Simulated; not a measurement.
# SrNiO3, a composed functional: a self-consistent calculation at fixed positions

Program: an electronic-structure code (development build), plane waves with its own PAW datasets. The cell is a known structure type with other elements put in, at an estimated volume. It was generated, and needn't be a real material.

## Input

Lengths are in Å, energies in eV and positions fractional. Keys for the starting density, mixing and convergence are left out.

```yaml
crystal:
  lattice:
    - [3.75774803, 0.0, 0.0]
    - [0.0, 3.75774803, 0.0]
    - [0.0, 0.0, 3.75774803]
  atoms:
    - { symbol: Sr, position: [0.0, 0.0, 0.0] }
    - { symbol: Ni, position: [0.5, 0.5, 0.5], spin: 2.0 }
    - { symbol: O, position: [0.0, 0.5, 0.5] }
    - { symbol: O, position: [0.5, 0.0, 0.5] }
    - { symbol: O, position: [0.5, 0.5, 0.0] }
kpoints:
  mp_grid: { grid: [5, 5, 5], shift: [0, 0, 0] }
magnetization:
  spin_polarized: true
scf:
  occupations: { method: fermi_dirac, width: 0.0284 }
hamiltonian:
  pseudopotentials: { kind: paw }
  xc:
    exchange: pbe
    correlation: pbe
    exx: { coeff: 0.457, omega: 0.117 }
basis:
  ecutwfc: 420
```

## Result

- Free energy: -11086.9504 eV per cell, -2217.3901 eV per atom (its zero depends on the PAW datasets)
- Energy extrapolated to zero smearing: -11086.9502 eV per cell
- Valence electrons: 46
- k-points at the start of the run: 10
- Spin: collinear
- Total spin moment of the cell: about 0.0 μB

Electrons near each atom are the smooth valence density's integral over a sphere (radii in Å: Sr 1.40, Ni 1.38, O 0.95). The spheres may overlap, only waves up to 11 Å⁻¹ are summed, and the values aren't ionic charges. The spin moments are the program's own, from other spheres that don't overlap.

| Atom | Electrons | Spin moment, μB |
|---|---|---|
| Sr 1 | 8.09 | 0.01 |
| Ni 2 | 18.86 | 1.26 |
| O 3 | 5.69 | -0.45 |
| O 4 | 5.72 | -0.37 |
| O 5 | 5.69 | -0.45 |

Long-wave Fourier components of the smooth valence density, as the integral over the cell of the density times exp(-iG·r), in electrons:

| h k l | d, Å | Re | Im |
|---|---|---|---|
| 0 0 1 | 3.758 | -13.7 | 0.00 |
| 0 1 0 | 3.758 | -13.7 | 0.00 |
| 1 0 0 | 3.758 | -13.7 | 0.00 |
| 0 1 1 | 2.657 | 12.3 | 0.00 |
| 0 1 -1 | 2.657 | 12.3 | 0.00 |
| 1 0 1 | 2.657 | 12.4 | 0.00 |
| 1 0 -1 | 2.657 | 12.4 | 0.00 |
| 1 1 0 | 2.657 | 12.3 | 0.00 |
| 1 -1 0 | 2.657 | 12.3 | 0.00 |
| 1 1 1 | 2.170 | 1.76 | 0.00 |
| 1 1 -1 | 2.170 | 1.76 | 0.00 |
| 1 -1 1 | 2.170 | 1.76 | 0.00 |
| 1 -1 -1 | 2.170 | 1.76 | 0.00 |
| 0 0 2 | 1.879 | 20.1 | 0.00 |

This state isn't known to be the ground state.
